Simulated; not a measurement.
# Cu4MgAl, HSE06: a self-consistent calculation at fixed positions

Program: an electronic-structure code (development build), plane waves with its own PAW datasets. The cell is a known structure type with other elements put in, then strained and with its atoms displaced. It was generated, and needn't be a real material.

## Input

Lengths are in Å, energies in eV and positions fractional. Keys for the starting density, mixing and convergence are left out.

```yaml
crystal:
  lattice:
    - [-0.005799, 3.348673, 3.34967]
    - [3.415438, -0.034891, 3.378761]
    - [3.397421, 3.359747, -0.016873]
  atoms:
    - { symbol: Cu, position: [0.651082, 0.602249, 0.617515], spin: 1.0 }
    - { symbol: Cu, position: [0.121799, 0.629045, 0.613254], spin: -1.0 }
    - { symbol: Cu, position: [0.655789, 0.625561, 0.101711], spin: 1.0 }
    - { symbol: Cu, position: [0.634578, 0.061642, 0.596705], spin: -1.0 }
    - { symbol: Mg, position: [0.978617, 0.023117, 0.004024] }
    - { symbol: Al, position: [0.250407, 0.262681, 0.238764] }
kpoints:
  mp_grid: { grid: [3, 3, 3], shift: [0, 0, 0] }
magnetization:
  spin_polarized: true
scf:
  occupations: { method: fermi_dirac, width: 0.0483 }
hamiltonian:
  pseudopotentials: { kind: paw }
  xc: hse06
basis:
  ecutwfc: 420
```

## Result

The hybrid ran on the mesh above. Its free energy and density were then corrected to a 5×5×5 mesh, by adding the change that a PBE run showed between the two meshes.

- Free energy: -28958.3517 eV per cell, -4826.3919 eV per atom (its zero depends on the PAW datasets)
- Valence electrons: 89
- k-points at the start of the run: 14
- Spin: collinear
- Total spin moment of the cell: about -0.7 μB

Electrons near each atom are the smooth valence density's integral over a sphere (radii in Å: Cu 1.40, Mg 1.40, Al 1.40). The spheres may overlap, only waves up to 11 Å⁻¹ are summed, and the values aren't ionic charges. The spin moments are the program's own, from other spheres that don't overlap.

| Atom | Electrons | Spin moment, μB |
|---|---|---|
| Cu 1 | 19.15 | -0.04 |
| Cu 2 | 19.06 | -0.04 |
| Cu 3 | 19.02 | -0.04 |
| Cu 4 | 19.19 | -0.04 |
| Mg 5 | 9.19 | -0.03 |
| Al 6 | 2.07 | -0.08 |

Long-wave Fourier components of the smooth valence density, as its integral over the cell times exp(-iG·r), in electrons:

| h k l | d, Å | Re | Im |
|---|---|---|---|
| 0 1 0 | 3.940 | -12.8 | 24.5 |
| 0 0 1 | 3.912 | -16.5 | 19.7 |
| 1 0 0 | 3.894 | -9.59 | 27.4 |
| 1 1 1 | 3.886 | -7.80 | -26.0 |
| 0 1 1 | 3.409 | -0.37 | -3.63 |
| 1 1 0 | 3.372 | -1.66 | -0.58 |
| 1 0 1 | 3.371 | 5.97 | 0.89 |
| 1 -1 0 | 2.406 | 6.66 | 0.55 |
| 1 2 1 | 2.402 | 11.5 | -13.8 |
| 0 1 -1 | 2.401 | 6.69 | -1.72 |
| 1 0 -1 | 2.393 | 6.41 | 0.26 |
| 1 1 2 | 2.389 | 3.33 | 7.54 |
| 2 1 1 | 2.368 | 4.75 | 3.80 |
| 0 2 1 | 2.060 | 9.50 | 19.1 |

This state isn't known to be the ground state.
